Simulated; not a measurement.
# C5N2H4Cl2, a composed functional: a self-consistent calculation at fixed positions

Program: an electronic-structure code (development build), plane waves with its own PAW datasets. The system is an isolated atom, molecule or cluster in a periodic box.

## Input

Lengths are in Å, energies in eV and positions fractional. Keys for the starting density, mixing and convergence are left out.

```yaml
crystal:
  lattice:
    - [16.791716, 0.0, 0.0]
    - [0.0, 13.982324, 0.0]
    - [0.0, 0.0, 16.903244]
  atoms:
    - { symbol: C, position: [0.414398829, 0.473359589, 0.515637603] }
    - { symbol: C, position: [0.466088485, 0.429359533, 0.570140057] }
    - { symbol: "N", position: [0.542514806, 0.408897134, 0.548580464] }
    - { symbol: C, position: [0.567663991, 0.429383523, 0.473976339] }
    - { symbol: "N", position: [0.519932057, 0.469454556, 0.42087058] }
    - { symbol: C, position: [0.441427533, 0.491178364, 0.439134839] }
    - { symbol: C, position: [0.388100315, 0.537240435, 0.377842791] }
    - { symbol: H, position: [0.354645193, 0.489434207, 0.532087146] }
    - { symbol: Cl, position: [0.433622028, 0.403140689, 0.669062275] }
    - { symbol: Cl, position: [0.666864242, 0.400070897, 0.447335696] }
    - { symbol: H, position: [0.416655718, 0.599929103, 0.35646717] }
    - { symbol: H, position: [0.376659966, 0.488562562, 0.330937725] }
    - { symbol: H, position: [0.333135758, 0.556907503, 0.405765314] }
kpoints:
  mp_grid: { grid: [1, 1, 1], shift: [0.0, 0.0, 0.0] }
magnetization:
  spin_polarized: false
scf:
  occupations: { method: fermi_dirac }
  lower_state_search: "off"
hamiltonian:
  pseudopotentials: { kind: paw }
  xc: { exchange: r2scan, correlation: pbe }
basis:
  ecutwfc: 500
```

## Result

- Free energy: -4259.8979 eV per cell, -327.6845 eV per atom (its zero depends on the PAW datasets)
- Energy extrapolated to zero smearing: -4259.8979 eV per cell
- Valence electrons: 48
- k-points at the start of the run: 1
- Spin: not polarised

Electrons near each atom are the smooth valence density's integral over a sphere (radii in Å: C 1.06, N 1.02, H 0.66, Cl 1.28). The spheres may overlap, only waves up to 11 Å⁻¹ are summed, and the values aren't ionic charges.

| Atom | Electrons |
|---|---|
| C 1 | 4.74 |
| C 2 | 4.57 |
| N 3 | 5.43 |
| C 4 | 4.81 |
| N 5 | 5.46 |
| C 6 | 4.72 |
| C 7 | 4.75 |
| H 8 | 0.91 |
| Cl 9 | 6.32 |
| Cl 10 | 6.34 |
| H 11 | 0.91 |
| H 12 | 0.91 |
| H 13 | 0.91 |

Long-wave Fourier components of the smooth valence density, as its integral over the cell times exp(-iG·r), in electrons:

| h k l | d, Å | Re | Im |
|---|---|---|---|
| 0 0 1 | 16.903 | -39.5 | -1.80 |
| 1 0 0 | 16.792 | -39.4 | -2.69 |
| 0 1 0 | 13.982 | -42.1 | -14.1 |
| 1 0 1 | 11.913 | 33.8 | 0.28 |
| 1 0 -1 | 11.913 | 30.8 | 0.18 |
| 0 1 1 | 10.774 | 38.9 | 14.2 |
| 0 1 -1 | 10.774 | 30.8 | 9.14 |
| 1 1 0 | 10.745 | 38.4 | 14.8 |
| 1 -1 0 | 10.745 | 31.2 | -8.16 |
| 1 1 1 | 9.068 | -37.3 | -14.7 |
| 1 1 -1 | 9.068 | -27.8 | -6.41 |
| 1 -1 1 | 9.068 | -21.6 | 10.5 |
| 1 -1 -1 | 9.068 | -28.1 | 5.97 |
| 0 0 2 | 8.452 | 20.8 | 5.78 |

This state isn't known to be the ground state.
